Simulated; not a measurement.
# Au4I4, r2SCAN: a self-consistent calculation at fixed positions

Program: an electronic-structure code (development build), plane waves with its own PAW datasets. The cell matches entry 9008986 of the Crystallography Open Database, at 1.046 times its volume per atom.

## Input

Lengths are in Å, energies in eV and positions fractional. Keys for the starting density, mixing and convergence are left out.

```yaml
crystal:
  lattice:
    - [4.41638162, 0.0, 0.0]
    - [0.0, 4.41638162, 0.0]
    - [0.0, 0.0, 13.93952174]
  atoms:
    - { symbol: Au, position: [0.0, 0.0, 0.0] }
    - { symbol: Au, position: [0.5, 0.0, 0.5] }
    - { symbol: Au, position: [0.5, 0.5, 0.0] }
    - { symbol: Au, position: [0.0, 0.5, 0.5] }
    - { symbol: I, position: [0.25, 0.25, 0.153] }
    - { symbol: I, position: [0.25, 0.25, 0.653] }
    - { symbol: I, position: [0.75, 0.75, 0.347] }
    - { symbol: I, position: [0.75, 0.75, 0.847] }
kpoints:
  mp_grid: { grid: [4, 4, 2], shift: [0.0, 0.0, 0.0] }
magnetization:
  spin_polarized: false
scf:
  occupations: { method: fermi_dirac }
  lower_state_search: "off"
hamiltonian:
  pseudopotentials: { kind: paw }
  xc: r2scan
basis:
  ecutwfc: 500
```

## Result

- Free energy: -82766.7764 eV per cell, -10345.8471 eV per atom (its zero depends on the PAW datasets)
- Energy extrapolated to zero smearing: -82766.7764 eV per cell
- Valence electrons: 144
- k-points at the start of the run: 12
- Spin: not polarised

Electrons near each atom are the smooth valence density's integral over a sphere (radii in Å: Au 1.40, I 1.40). The spheres may overlap, only waves up to 11 Å⁻¹ are summed, and the values aren't ionic charges.

| Atom | Electrons |
|---|---|
| Au 1 | 17.79 |
| Au 2 | 17.79 |
| Au 3 | 17.79 |
| Au 4 | 17.79 |
| I 5 | 15.10 |
| I 6 | 15.10 |
| I 7 | 15.10 |
| I 8 | 15.10 |

Long-wave Fourier components of the smooth valence density, as its integral over the cell times exp(-iG·r), in electrons:

| h k l | d, Å | Re | Im |
|---|---|---|---|
| 0 0 2 | 6.970 | 48.0 | 0.00 |
| 0 1 2 | 3.731 | -44.4 | 0.00 |
| 0 1 -2 | 3.731 | 44.4 | 0.00 |
| 1 0 2 | 3.731 | -44.4 | 0.00 |
| 1 0 -2 | 3.731 | 44.4 | 0.00 |
| 0 0 4 | 3.485 | 17.9 | 0.00 |
| 1 1 0 | 3.123 | -41.4 | 0.00 |
| 1 -1 0 | 3.123 | 41.4 | 0.00 |
| 1 1 1 | 3.047 | 47.4 | 0.00 |
| 1 1 -1 | 3.047 | 47.4 | 0.00 |
| 1 -1 1 | 3.047 | 47.4 | 0.00 |
| 1 -1 -1 | 3.047 | 47.4 | 0.00 |
| 1 1 2 | 2.850 | 13.3 | 0.00 |
| 1 1 -2 | 2.850 | 13.3 | 0.00 |

This state isn't known to be the ground state.
